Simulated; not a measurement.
# Mg3Nd, a composed functional: a self-consistent calculation at fixed positions

Program: an electronic-structure code (development build), plane waves with its own PAW datasets. The cell is a known structure type with other elements put in, then strained and with its atoms displaced. It was generated, and needn't be a real material.

## Input

Lengths are in Å, energies in eV and positions fractional. Keys for the starting density, mixing and convergence are left out.

```yaml
crystal:
  lattice:
    - [0.080081, 3.683797, 3.758284]
    - [3.822065, 0.004675, 3.833689]
    - [3.888324, 3.825462, -0.061584]
  atoms:
    - { symbol: Mg, position: [0.286339, 0.220662, 0.238798] }
    - { symbol: Mg, position: [0.754976, 0.754614, 0.742697] }
    - { symbol: Mg, position: [0.488899, 0.500532, 0.492669] }
    - { symbol: Nd, position: [0.997029, 0.005878, 0.992532] }
kpoints:
  mp_grid: { grid: [4, 4, 4], shift: [0.0, 0.0, 0.5] }
magnetization:
  spin_polarized: false
scf:
  occupations: { method: cold, width: 0.014 }
  lower_state_search: "off"
hamiltonian:
  pseudopotentials: { kind: paw }
  xc:
    exchange: { pbe: { weight: 1.0, kappa: 1.065, mu: 0.2401 } }
    correlation: pbe
basis:
  ecutwfc: 420
```

## Result

- Free energy: -13141.2059 eV per cell, -3285.3015 eV per atom (its zero depends on the PAW datasets)
- Energy extrapolated to zero smearing: -13141.2058 eV per cell
- Valence electrons: 44
- k-points at the start of the run: 32
- Spin: not polarised

Electrons near each atom are the smooth valence density's integral over a sphere (radii in Å: Mg 1.40, Nd 1.40). The spheres may overlap, only waves up to 11 Å⁻¹ are summed, and the values aren't ionic charges.

| Atom | Electrons |
|---|---|
| Mg 1 | 8.88 |
| Mg 2 | 8.87 |
| Mg 3 | 8.79 |
| Nd 4 | 11.54 |

Long-wave Fourier components of the smooth valence density, as its integral over the cell times exp(-iG·r), in electrons:

| h k l | d, Å | Re | Im |
|---|---|---|---|
| 0 0 1 | 4.489 | 1.46 | 0.08 |
| 1 1 1 | 4.393 | 0.88 | -0.66 |
| 0 1 0 | 4.385 | 2.90 | -0.19 |
| 1 0 0 | 4.269 | -0.55 | -0.18 |
| 1 1 0 | 3.825 | 0.57 | 1.19 |
| 0 1 1 | 3.813 | 0.80 | -1.70 |
| 1 0 1 | 3.748 | 0.49 | 2.56 |
| 0 1 -1 | 2.727 | 25.9 | -0.55 |
| 1 1 2 | 2.726 | 25.8 | 2.36 |
| 1 2 1 | 2.707 | 25.7 | 1.80 |
| 1 0 -1 | 2.694 | 25.4 | -2.50 |
| 2 1 1 | 2.630 | 25.1 | -0.17 |
| 1 -1 0 | 2.623 | 24.7 | -1.89 |
| 1 1 -1 | 2.330 | -1.76 | -0.42 |

This state isn't known to be the ground state.
